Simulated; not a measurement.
# Co2TaGaZr2Al4C5, a composed functional: a self-consistent calculation at fixed positions

Program: an electronic-structure code (development build), plane waves with its own PAW datasets. The cell is a stack of two films. It was generated, and needn't be a real material.

## Input

Lengths are in Å, energies in eV and positions fractional. Keys for the starting density, mixing and convergence are left out.

```yaml
crystal:
  lattice:
    - [3.808151, 0.021656, -0.001592]
    - [-1.885321, 3.329282, 0.049117]
    - [-0.00678, 0.237561, 16.774667]
  atoms:
    - { symbol: Co, position: [0.277382, 0.191711, 0.233776] }
    - { symbol: Co, position: [0.936731, 0.526823, 0.100507] }
    - { symbol: Ta, position: [0.273222, 0.200103, 0.033055] }
    - { symbol: Ga, position: [0.612504, 0.863341, 0.165867] }
    - { symbol: Zr, position: [0.675747, 0.896078, 0.706204] }
    - { symbol: Al, position: [0.332109, 0.236488, 0.462478] }
    - { symbol: Al, position: [0.338582, 0.230226, 0.818705] }
    - { symbol: C, position: [0.006521, 0.570094, 0.779738] }
    - { symbol: C, position: [0.339992, 0.236681, 0.645285] }
    - { symbol: Al, position: [0.997145, 0.565711, 0.918559] }
    - { symbol: Zr, position: [0.008691, 0.562796, 0.576004] }
    - { symbol: C, position: [0.671838, 0.900856, 0.506129] }
    - { symbol: C, position: [0.337247, 0.238397, 0.911293] }
    - { symbol: Al, position: [0.678901, 0.907951, 0.346687] }
    - { symbol: C, position: [0.339281, 0.238423, 0.370965] }
kpoints:
  mp_grid: { grid: [5, 5, 1], shift: [0.5, 0.0, 0.0] }
magnetization:
  spin_polarized: false
scf:
  occupations: { method: cold, width: 0.1605 }
  lower_state_search: "off"
hamiltonian:
  pseudopotentials: { kind: paw }
  xc: { exchange: r2scan, correlation: pbe }
basis:
  ecutwfc: 500
```

## Result

- Free energy: -35796.9735 eV per cell, -2386.4649 eV per atom (its zero depends on the PAW datasets)
- Energy extrapolated to zero smearing: -35796.9671 eV per cell
- Valence electrons: 116
- k-points at the start of the run: 13
- Spin: not polarised

Electrons near each atom are the smooth valence density's integral over a sphere (radii in Å: Co 1.39, Ta 1.40, Ga 1.40, Zr 1.40, Al 1.40, C 1.06). The spheres may overlap, only waves up to 11 Å⁻¹ are summed, and the values aren't ionic charges.

| Atom | Electrons |
|---|---|
| Co 1 | 16.44 |
| Co 2 | 17.06 |
| Ta 3 | 11.28 |
| Ga 4 | 12.31 |
| Zr 5 | 10.04 |
| Al 6 | 3.28 |
| Al 7 | 3.32 |
| C 8 | 3.68 |
| C 9 | 3.70 |
| Al 10 | 2.27 |
| Zr 11 | 10.01 |
| C 12 | 3.63 |
| C 13 | 4.27 |
| Al 14 | 1.95 |
| C 15 | 4.02 |

Long-wave Fourier components of the smooth valence density, as its integral over the cell times exp(-iG·r), in electrons:

| h k l | d, Å | Re | Im |
|---|---|---|---|
| 0 0 1 | 16.770 | 14.9 | -16.4 |
| 0 0 2 | 8.385 | -7.51 | -36.8 |
| 0 0 3 | 5.590 | -8.05 | -3.59 |
| 0 0 4 | 4.192 | -0.62 | 0.65 |
| 0 0 5 | 3.354 | -1.30 | -1.07 |
| 0 1 0 | 3.339 | -0.33 | -9.72 |
| 1 0 0 | 3.324 | 2.02 | -8.81 |
| 0 1 1 | 3.293 | -14.5 | -9.07 |
| 1 -1 0 | 3.292 | 6.72 | -7.11 |
| 1 0 1 | 3.269 | -5.77 | 0.06 |
| 0 1 -1 | 3.257 | 5.51 | -2.05 |
| 1 0 -1 | 3.252 | 12.5 | -7.28 |
| 1 -1 -1 | 3.240 | 6.39 | 1.64 |
| 1 -1 1 | 3.221 | -4.80 | -15.6 |

This state isn't known to be the ground state.
